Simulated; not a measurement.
# CuC2N2S2, r2SCAN +U: a self-consistent calculation at fixed positions

Program: an electronic-structure code (development build), plane waves with its own PAW datasets. The cell is strained, with displaced atoms. It was generated, and needn't be a real material.

## Input

Lengths are in Å, energies in eV and positions fractional. Keys for the starting density, mixing and convergence are left out.

```yaml
crystal:
  lattice:
    - [3.947909, 0.044962, 0.003116]
    - [1.733626, 5.290388, -0.039571]
    - [0.542921, 1.082134, 5.839815]
  atoms:
    - { symbol: Cu, position: [0.990241, 0.999296, 0.999809], spin: 1.22 }
    - { symbol: C, position: [0.229828, 0.513766, 0.796313] }
    - { symbol: C, position: [0.77642, 0.491499, 0.201143] }
    - { symbol: "N", position: [0.836737, 0.287272, 0.151844] }
    - { symbol: "N", position: [0.160738, 0.713991, 0.837829] }
    - { symbol: S, position: [0.325115, 0.217021, 0.723486] }
    - { symbol: S, position: [0.670755, 0.766514, 0.289563] }
kpoints:
  mp_grid: { grid: [5, 4, 3], shift: [0.0, 0.0, 0.0] }
magnetization:
  spin_polarized: true
scf:
  occupations: { method: fermi_dirac }
  lower_state_search: "off"
hamiltonian:
  pseudopotentials: { kind: paw }
  xc: r2scan
  hubbard:
    projectors: all-electron-ortho-atomic
    sites: [{ species: Cu, l: d, u_eff: 3.1 }]
basis:
  ecutwfc: 500
```

## Result

- Free energy: -9713.4035 eV per cell, -1387.6291 eV per atom (its zero depends on the PAW datasets)
- Valence electrons: 49
- Spin: collinear
- Total spin moment of the cell: about 1.0 μB

Electrons near each atom are the smooth valence density's integral over a sphere (radii in Å: Cu 1.40, C 1.06, N 1.02, S 1.32). The spheres may overlap, only waves up to 11 Å⁻¹ are summed, and the values aren't ionic charges. The spin moments are the program's own, from other spheres that don't overlap.

| Atom | Electrons | Spin moment, μB |
|---|---|---|
| Cu 1 | 18.76 | 0.55 |
| C 2 | 4.90 | 0.00 |
| C 3 | 4.84 | 0.00 |
| N 4 | 5.38 | 0.05 |
| N 5 | 5.48 | 0.04 |
| S 6 | 5.54 | 0.06 |
| S 7 | 5.66 | 0.04 |

Eigenvalues of the Hubbard occupation matrices (spin up; spin down):

- Cu 1 3d: 0.98 0.99 0.99 0.99 1.00; 0.50 0.99 0.99 0.99 1.00

Long-wave Fourier components of the smooth valence density, as the integral over the cell of the density times exp(-iG·r), in electrons:

| h k l | d, Å | Re | Im |
|---|---|---|---|
| 0 0 1 | 5.848 | 22.4 | 0.26 |
| 0 1 0 | 5.191 | 10.0 | 0.23 |
| 0 1 1 | 4.267 | 13.9 | -0.02 |
| 1 0 0 | 3.736 | 17.4 | 0.95 |
| 1 1 0 | 3.611 | 14.2 | 0.65 |
| 0 1 -1 | 3.585 | 13.0 | -0.73 |
| 1 1 1 | 3.308 | 8.09 | 1.07 |
| 1 0 1 | 3.197 | 31.8 | 1.02 |
| 1 0 -1 | 3.101 | 3.42 | 0.82 |
| 0 0 2 | 2.924 | 3.77 | 0.19 |
| 1 1 -1 | 2.881 | 26.9 | 0.80 |
| 0 1 2 | 2.760 | 9.65 | -0.18 |
| 1 -1 0 | 2.664 | 10.4 | 0.58 |
| 0 2 0 | 2.595 | 7.90 | -0.41 |

This state isn't known to be the ground state.
